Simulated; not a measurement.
# Pt2Ge3, PBE: a self-consistent calculation at fixed positions

Program: an electronic-structure code (development build), plane waves with its own PAW datasets. The cell is a known structure type with other elements put in, at an estimated volume. It was generated, and needn't be a real material.

## Input

Lengths are in Å, energies in eV and positions fractional. Keys for the starting density, mixing and convergence are left out.

```yaml
crystal:
  lattice:
    - [4.198682, 0.0, 0.0]
    - [-2.099341, 3.636168, 0.0]
    - [0.0, 0.0, 5.143883]
  atoms:
    - { symbol: Pt, position: [0.3333, 0.6667, 0.16] }
    - { symbol: Pt, position: [0.6667, 0.3333, 0.84] }
    - { symbol: Ge, position: [0.0, 0.0, 0.0] }
    - { symbol: Ge, position: [0.3333, 0.6667, 0.633] }
    - { symbol: Ge, position: [0.6667, 0.3333, 0.367] }
kpoints:
  mp_grid: { grid: [5, 5, 4], shift: [0.0, 0.0, 0.0] }
magnetization:
  spin_polarized: false
scf:
  occupations: { method: gaussian, width: 0.1824 }
  lower_state_search: "off"
hamiltonian:
  pseudopotentials: { kind: paw }
  xc: pbe
basis:
  ecutwfc: 420
```

## Result

- Free energy: -37930.7815 eV per cell, -7586.1563 eV per atom (its zero depends on the PAW datasets)
- Energy extrapolated to zero smearing: -37930.7550 eV per cell
- Valence electrons: 78
- k-points at the start of the run: 33
- Spin: not polarised

Electrons near each atom are the smooth valence density's integral over a sphere (radii in Å: Pt 1.40, Ge 1.40). The spheres may overlap, only waves up to 11 Å⁻¹ are summed, and the values aren't ionic charges.

| Atom | Electrons |
|---|---|
| Pt 1 | 17.41 |
| Pt 2 | 17.41 |
| Ge 3 | 13.36 |
| Ge 4 | 13.21 |
| Ge 5 | 13.21 |

Long-wave Fourier components of the smooth valence density, as its integral over the cell times exp(-iG·r), in electrons:

| h k l | d, Å | Re | Im |
|---|---|---|---|
| 0 0 1 | 5.144 | 11.9 | 0.00 |
| 0 1 0 | 3.636 | -12.6 | 0.00 |
| 1 0 0 | 3.636 | -12.6 | 0.00 |
| 1 -1 0 | 3.636 | -12.7 | 0.00 |
| 0 1 1 | 2.969 | 13.7 | 0.00 |
| 0 1 -1 | 2.969 | 6.82 | 0.00 |
| 1 0 1 | 2.969 | 6.82 | 0.00 |
| 1 0 -1 | 2.969 | 13.7 | 0.00 |
| 1 -1 1 | 2.969 | 13.7 | 0.00 |
| 1 -1 -1 | 2.969 | 6.82 | 0.00 |
| 0 0 2 | 2.572 | -0.96 | 0.00 |
| 0 1 2 | 2.100 | 35.1 | 0.00 |
| 0 1 -2 | 2.100 | -12.5 | 0.00 |
| 1 0 2 | 2.100 | -12.5 | 0.00 |

This state isn't known to be the ground state.
